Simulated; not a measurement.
# GePd, PBE with spin-orbit coupling: a self-consistent calculation at fixed positions

Program: an electronic-structure code (development build), plane waves with its own PAW datasets. The cell is a crystal's, with a point defect. It was generated, and needn't be a real material.

## Input

Lengths are in Å, energies in eV and positions fractional. Keys for the starting density, mixing and convergence are left out.

```yaml
crystal:
  lattice:
    - [-2.067613, -0.013219, 2.091052]
    - [2.088935, 0.006315, 2.112373]
    - [0.019534, 4.100628, -0.006903]
  atoms:
    - { symbol: Ge, position: [0.964032, 0.132321, 0.960627] }
    - { symbol: Pd, position: [0.411012, 0.507025, 0.528073], spin: 1, spin_axis: [0.00476, 0.99999, -0.00168] }
kpoints:
  mp_grid: { grid: [6, 6, 5], shift: [0.0, 0.5, 0.0] }
magnetization:
  noncollinear: true
  spin_orbit: true
scf:
  occupations: { method: fermi_dirac }
hamiltonian:
  pseudopotentials: { kind: paw_fr }
  xc: pbe
basis:
  ecutwfc: 420
```

## Result

- Free energy: -11270.1604 eV per cell, -5635.0802 eV per atom (its zero depends on the PAW datasets)
- Energy extrapolated to zero smearing: -11270.1394 eV per cell
- Valence electrons: 32
- k-points at the start of the run: 180
- Spin: spinor wavefunctions, with every site's spin moment under 0.01 μB

Electrons near each atom are the smooth valence density's integral over a sphere (radii in Å: Ge 1.40, Pd 1.40). The spheres may overlap, only waves up to 11 Å⁻¹ are summed, and the values aren't ionic charges.

| Atom | Electrons |
|---|---|
| Ge 1 | 12.80 |
| Pd 2 | 17.24 |

Long-wave Fourier components of the smooth valence density, as its integral over the cell times exp(-iG·r), in electrons:

| h k l | d, Å | Re | Im |
|---|---|---|---|
| 0 0 1 | 4.101 | -3.09 | 5.23 |
| 0 1 0 | 2.971 | -5.10 | -6.58 |
| 1 0 0 | 2.940 | -0.44 | -3.96 |
| 0 1 1 | 2.411 | 16.2 | -6.70 |
| 0 1 -1 | 2.401 | 13.2 | -6.03 |
| 1 0 -1 | 2.400 | 15.3 | 6.18 |
| 1 0 1 | 2.379 | 16.0 | 7.22 |
| 1 1 0 | 2.102 | 13.1 | -0.36 |
| 1 -1 0 | 2.078 | 10.2 | 11.0 |
| 0 0 2 | 2.050 | 13.7 | 0.83 |
| 1 1 -1 | 1.873 | -0.60 | -9.44 |
| 1 1 1 | 1.868 | 0.19 | -4.64 |
| 1 -1 -1 | 1.861 | 0.04 | 0.34 |
| 1 -1 1 | 1.847 | -4.14 | 3.88 |

This state isn't known to be the ground state.
